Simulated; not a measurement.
# S8IrMo6, a composed functional: a self-consistent calculation at fixed positions

Program: an electronic-structure code (development build), plane waves with its own PAW datasets. The cell is a known structure type with other elements put in, at an estimated volume. It was generated, and needn't be a real material.

## Input

Lengths are in Å, energies in eV and positions fractional. Keys for the starting density, mixing and convergence are left out.

```yaml
crystal:
  lattice:
    - [6.490925, 0.0, 0.0]
    - [0.033991, 6.490835, 0.0]
    - [0.033991, 0.033812, 6.490746]
  atoms:
    - { symbol: S, position: [0.37939, 0.12593, 0.74358] }
    - { symbol: S, position: [0.74358, 0.37939, 0.12593] }
    - { symbol: S, position: [0.12593, 0.74358, 0.37939] }
    - { symbol: S, position: [0.62061, 0.87407, 0.25642] }
    - { symbol: S, position: [0.25642, 0.62061, 0.87407] }
    - { symbol: S, position: [0.87407, 0.25642, 0.62061] }
    - { symbol: S, position: [0.24117, 0.24117, 0.24117] }
    - { symbol: S, position: [0.75883, 0.75883, 0.75883] }
    - { symbol: Ir, position: [0.0, 0.0, 0.0] }
    - { symbol: Mo, position: [0.22509, 0.41632, 0.56109] }
    - { symbol: Mo, position: [0.56109, 0.22509, 0.41632] }
    - { symbol: Mo, position: [0.41632, 0.56109, 0.22509] }
    - { symbol: Mo, position: [0.77491, 0.58368, 0.43891] }
    - { symbol: Mo, position: [0.43891, 0.77491, 0.58368] }
    - { symbol: Mo, position: [0.58368, 0.43891, 0.77491] }
kpoints:
  mp_grid: { grid: [3, 3, 3], shift: [0.5, 0.5, 0.5] }
magnetization:
  spin_polarized: false
scf:
  occupations: { method: fermi_dirac, width: 0.0681 }
  lower_state_search: "off"
hamiltonian:
  pseudopotentials: { kind: paw }
  xc:
    exchange: { pbe: { weight: 1.0, kappa: 0.984, mu: 0.1405 } }
    correlation: { pbe: { weight: 1.0, beta: 0.0726 } }
basis:
  ecutwfc: 420
```

## Result

- Free energy: -48309.5005 eV per cell, -3220.6334 eV per atom (its zero depends on the PAW datasets)
- Energy extrapolated to zero smearing: -48309.4070 eV per cell
- Valence electrons: 149
- k-points at the start of the run: 6
- Spin: not polarised

Electrons near each atom are the smooth valence density's integral over a sphere (radii in Å: S 1.32, Ir 1.40, Mo 1.40). The spheres may overlap, only waves up to 11 Å⁻¹ are summed, and the values aren't ionic charges.

| Atom | Electrons |
|---|---|
| S 1 | 5.47 |
| S 2 | 5.47 |
| S 3 | 5.47 |
| S 4 | 5.47 |
| S 5 | 5.47 |
| S 6 | 5.47 |
| S 7 | 5.52 |
| S 8 | 5.52 |
| Ir 9 | 15.37 |
| Mo 10 | 13.02 |
| Mo 11 | 13.02 |
| Mo 12 | 13.02 |
| Mo 13 | 13.02 |
| Mo 14 | 13.02 |
| Mo 15 | 13.02 |

Long-wave Fourier components of the smooth valence density, as its integral over the cell times exp(-iG·r), in electrons:

| h k l | d, Å | Re | Im |
|---|---|---|---|
| 1 0 0 | 6.491 | -24.8 | 0.00 |
| 0 0 1 | 6.491 | -24.8 | 0.00 |
| 0 1 0 | 6.491 | -24.8 | 0.00 |
| 0 1 1 | 4.602 | 20.9 | 0.00 |
| 1 0 1 | 4.602 | 20.9 | 0.00 |
| 1 1 0 | 4.602 | 20.9 | 0.00 |
| 1 0 -1 | 4.578 | 19.7 | 0.00 |
| 1 -1 0 | 4.578 | 19.7 | 0.00 |
| 0 1 -1 | 4.578 | 19.7 | 0.00 |
| 1 1 1 | 3.767 | 27.1 | 0.00 |
| 1 1 -1 | 3.741 | 16.3 | 0.00 |
| 1 -1 1 | 3.741 | 16.3 | 0.00 |
| 1 -1 -1 | 3.741 | 16.3 | 0.00 |
| 2 0 0 | 3.245 | 3.74 | 0.00 |

This state isn't known to be the ground state.
